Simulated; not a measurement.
# Mn3AuO, PBE0: a self-consistent calculation at fixed positions

Program: an electronic-structure code (development build), plane waves with its own PAW datasets. The cell is a known structure type with other elements put in, at an estimated volume. It was generated, and needn't be a real material.

## Input

Lengths are in Å, energies in eV and positions fractional. Keys for the starting density, mixing and convergence are left out.

```yaml
crystal:
  lattice:
    - [4.12424983, 0.0, 0.0]
    - [0.0, 4.12424983, 0.0]
    - [0.0, 0.0, 4.12424983]
  atoms:
    - { symbol: Mn, position: [0.5, 0.5, 0.0], spin: 4.5 }
    - { symbol: Mn, position: [0.0, 0.5, 0.5], spin: 4.5 }
    - { symbol: Mn, position: [0.5, 0.0, 0.5], spin: 4.5 }
    - { symbol: Au, position: [0.0, 0.0, 0.0] }
    - { symbol: O, position: [0.5, 0.5, 0.5] }
kpoints:
  mp_grid: { grid: [3, 3, 3], shift: [0, 0, 0] }
magnetization:
  spin_polarized: true
scf:
  occupations: { method: gaussian, width: 0.024 }
  lower_state_search: full
hamiltonian:
  pseudopotentials: { kind: paw }
  xc: pbe0
basis:
  ecutwfc: 420
```

## Result

The hybrid ran on the mesh above. Its free energy and density were then corrected to a 5×5×5 mesh, by adding the change that a PBE run showed between the two meshes.

- Free energy: -25412.5560 eV per cell, -5082.5112 eV per atom (its zero depends on the PAW datasets)
- Valence electrons: 70
- Spin: collinear
- Total spin moment of the cell: about 4.7 μB

Electrons near each atom are the smooth valence density's integral over a sphere (radii in Å: Mn 1.40, Au 1.40, O 0.95). The spheres may overlap, only waves up to 11 Å⁻¹ are summed, and the values aren't ionic charges. The spin moments are the program's own, from other spheres that don't overlap.

| Atom | Electrons | Spin moment, μB |
|---|---|---|
| Mn 1 | 14.28 | 3.90 |
| Mn 2 | 14.29 | -3.87 |
| Mn 3 | 14.28 | 3.90 |
| Au 4 | 17.98 | 0.05 |
| O 5 | 5.83 | 0.04 |

Long-wave Fourier components of the smooth valence density, as its integral over the cell times exp(-iG·r), in electrons:

| h k l | d, Å | Re | Im |
|---|---|---|---|
| 0 0 1 | 4.124 | -2.47 | 0.00 |
| 0 1 0 | 4.124 | -2.49 | 0.00 |
| 1 0 0 | 4.124 | -2.43 | 0.00 |
| 0 1 1 | 2.916 | 5.53 | 0.00 |
| 0 1 -1 | 2.916 | 5.54 | 0.00 |
| 1 0 1 | 2.916 | 5.59 | 0.00 |
| 1 0 -1 | 2.916 | 5.59 | 0.00 |
| 1 1 0 | 2.916 | 5.59 | 0.00 |
| 1 -1 0 | 2.916 | 5.59 | 0.00 |
| 1 1 1 | 2.381 | 31.7 | 0.00 |
| 1 1 -1 | 2.381 | 31.7 | 0.00 |
| 1 -1 1 | 2.381 | 31.7 | 0.00 |
| 1 -1 -1 | 2.381 | 31.7 | 0.00 |
| 0 0 2 | 2.062 | 34.0 | 0.00 |

This state isn't known to be the ground state.
